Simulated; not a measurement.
# O10RbF3Sr, PBE: a self-consistent calculation at fixed positions

Program: an electronic-structure code (development build), plane waves with its own PAW datasets. The cell is a crystal's, with a point defect. It was generated, and needn't be a real material.

## Input

Lengths are in Å, energies in eV and positions fractional. Keys for the starting density, mixing and convergence are left out.

```yaml
crystal:
  lattice:
    - [3.791169, -0.018301, -0.011522]
    - [-0.018301, 3.743029, 0.009143]
    - [-0.04518, 0.035851, 14.7034]
  atoms:
    - { symbol: O, position: [0.98523, 0.532003, 0.266361] }
    - { symbol: O, position: [0.482498, 0.061554, 0.260828] }
    - { symbol: O, position: [0.976707, 0.505172, 0.735692] }
    - { symbol: O, position: [0.487455, 0.985992, 0.744698] }
    - { symbol: O, position: [0.072846, 0.029878, 0.392979] }
    - { symbol: O, position: [0.060985, 0.953512, 0.586703] }
    - { symbol: Rb, position: [0.452537, 0.49915, 0.497801] }
    - { symbol: O, position: [0.988953, 0.482812, 0.995401] }
    - { symbol: O, position: [0.438567, 0.961339, 0.995958] }
    - { symbol: F, position: [0.953888, 0.943075, 0.002944] }
    - { symbol: F, position: [0.9686, 0.060214, 0.281397] }
    - { symbol: F, position: [0.948467, 0.985149, 0.71336] }
    - { symbol: Sr, position: [0.498363, 0.568355, 0.84126] }
    - { symbol: O, position: [0.945115, 0.987433, 0.134824] }
    - { symbol: O, position: [0.999398, 0.991159, 0.872376] }
kpoints:
  mp_grid: { grid: [5, 5, 2], shift: [0.5, 0.0, 0.5] }
magnetization:
  spin_polarized: false
scf:
  occupations: { method: fermi_dirac }
  lower_state_search: "off"
hamiltonian:
  pseudopotentials: { kind: paw }
  xc: pbe
basis:
  ecutwfc: 420
```

## Result

- Free energy: -14859.6605 eV per cell, -990.6440 eV per atom (its zero depends on the PAW datasets)
- Energy extrapolated to zero smearing: -14859.2918 eV per cell
- Valence electrons: 100
- k-points at the start of the run: 25
- Spin: not polarised

Electrons near each atom are the smooth valence density's integral over a sphere (radii in Å: O 0.95, Rb 1.40, F 0.96, Sr 1.40). The spheres may overlap, only waves up to 11 Å⁻¹ are summed, and the values aren't ionic charges.

| Atom | Electrons |
|---|---|
| O 1 | 5.11 |
| O 2 | 5.09 |
| O 3 | 5.29 |
| O 4 | 5.36 |
| O 5 | 5.26 |
| O 6 | 5.23 |
| Rb 7 | 7.48 |
| O 8 | 5.19 |
| O 9 | 5.17 |
| F 10 | 6.44 |
| F 11 | 6.44 |
| F 12 | 6.42 |
| Sr 13 | 8.31 |
| O 14 | 5.06 |
| O 15 | 5.32 |

Long-wave Fourier components of the smooth valence density, as its integral over the cell times exp(-iG·r), in electrons:

| h k l | d, Å | Re | Im |
|---|---|---|---|
| 0 0 1 | 14.703 | 9.00 | 7.30 |
| 0 0 2 | 7.351 | -9.41 | 8.87 |
| 0 0 3 | 4.901 | 9.52 | 2.47 |
| 1 0 0 | 3.791 | 23.8 | -0.71 |
| 0 1 0 | 3.743 | 24.0 | 4.37 |
| 1 0 -1 | 3.676 | 4.02 | 10.5 |
| 0 0 4 | 3.676 | 25.2 | -4.79 |
| 1 0 1 | 3.666 | 3.64 | -0.04 |
| 0 1 1 | 3.631 | -2.71 | -0.21 |
| 0 1 -1 | 3.623 | 11.4 | 8.43 |
| 1 0 -2 | 3.378 | -6.49 | -0.47 |
| 1 0 2 | 3.361 | -1.32 | -10.3 |
| 0 1 2 | 3.342 | -3.51 | -0.86 |
| 0 1 -2 | 3.329 | -5.90 | 7.86 |

This state isn't known to be the ground state.
